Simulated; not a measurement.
# KI3, a composed functional: a self-consistent calculation at fixed positions

Program: an electronic-structure code (development build), plane waves with its own PAW datasets. The system is an isolated atom, molecule or cluster in a periodic box.

## Input

Lengths are in Å, energies in eV and positions fractional. Keys for the starting density, mixing and convergence are left out.

```yaml
crystal:
  lattice:
    - [15.365633, 0.0, 0.0]
    - [0.0, 15.365633, 0.0]
    - [0.0, 0.0, 15.365633]
  atoms:
    - { symbol: K, position: [0.5, 0.5, 0.5] }
    - { symbol: I, position: [0.702859615, 0.5, 0.583338141] }
    - { symbol: I, position: [0.398570192, 0.67568158, 0.583338141] }
    - { symbol: I, position: [0.398570192, 0.32431842, 0.583338141] }
kpoints:
  mp_grid: { grid: [1, 1, 1], shift: [0.0, 0.0, 0.0] }
magnetization:
  spin_polarized: false
scf:
  occupations: { method: fermi_dirac }
  lower_state_search: "off"
hamiltonian:
  pseudopotentials: { kind: paw }
  xc: { exchange: { pbe: 0.55, rpw86: 0.45 }, correlation: pbe }
basis:
  ecutwfc: 420
```

## Result

- Free energy: -24156.0184 eV per cell, -6039.0046 eV per atom (its zero depends on the PAW datasets)
- Energy extrapolated to zero smearing: -24155.7283 eV per cell
- Valence electrons: 60
- k-points at the start of the run: 1
- Spin: not polarised

Electrons near each atom are the smooth valence density's integral over a sphere (radii in Å: K 1.40, I 1.40). The spheres may overlap, only waves up to 11 Å⁻¹ are summed, and the values aren't ionic charges.

| Atom | Electrons |
|---|---|
| K 1 | 7.81 |
| I 2 | 14.96 |
| I 3 | 14.96 |
| I 4 | 14.96 |

Long-wave Fourier components of the smooth valence density, as its integral over the cell times exp(-iG·r), in electrons:

| h k l | d, Å | Re | Im |
|---|---|---|---|
| 0 0 1 | 15.366 | -51.8 | 25.2 |
| 0 1 0 | 15.366 | -40.1 | 0.00 |
| 1 0 0 | 15.366 | -40.1 | -3.91 |
| 0 1 1 | 10.865 | 35.0 | -15.6 |
| 0 1 -1 | 10.865 | 35.0 | 15.6 |
| 1 0 1 | 10.865 | 36.9 | -12.3 |
| 1 0 -1 | 10.865 | 33.1 | 18.9 |
| 1 1 0 | 10.865 | 24.7 | -6.87 |
| 1 -1 0 | 10.865 | 24.7 | -6.87 |
| 1 1 1 | 8.871 | -18.6 | 14.0 |
| 1 1 -1 | 8.871 | -25.3 | -2.36 |
| 1 -1 1 | 8.871 | -18.6 | 14.0 |
| 1 -1 -1 | 8.871 | -25.3 | -2.36 |
| 0 0 2 | 7.683 | 31.2 | -40.5 |

This state isn't known to be the ground state.
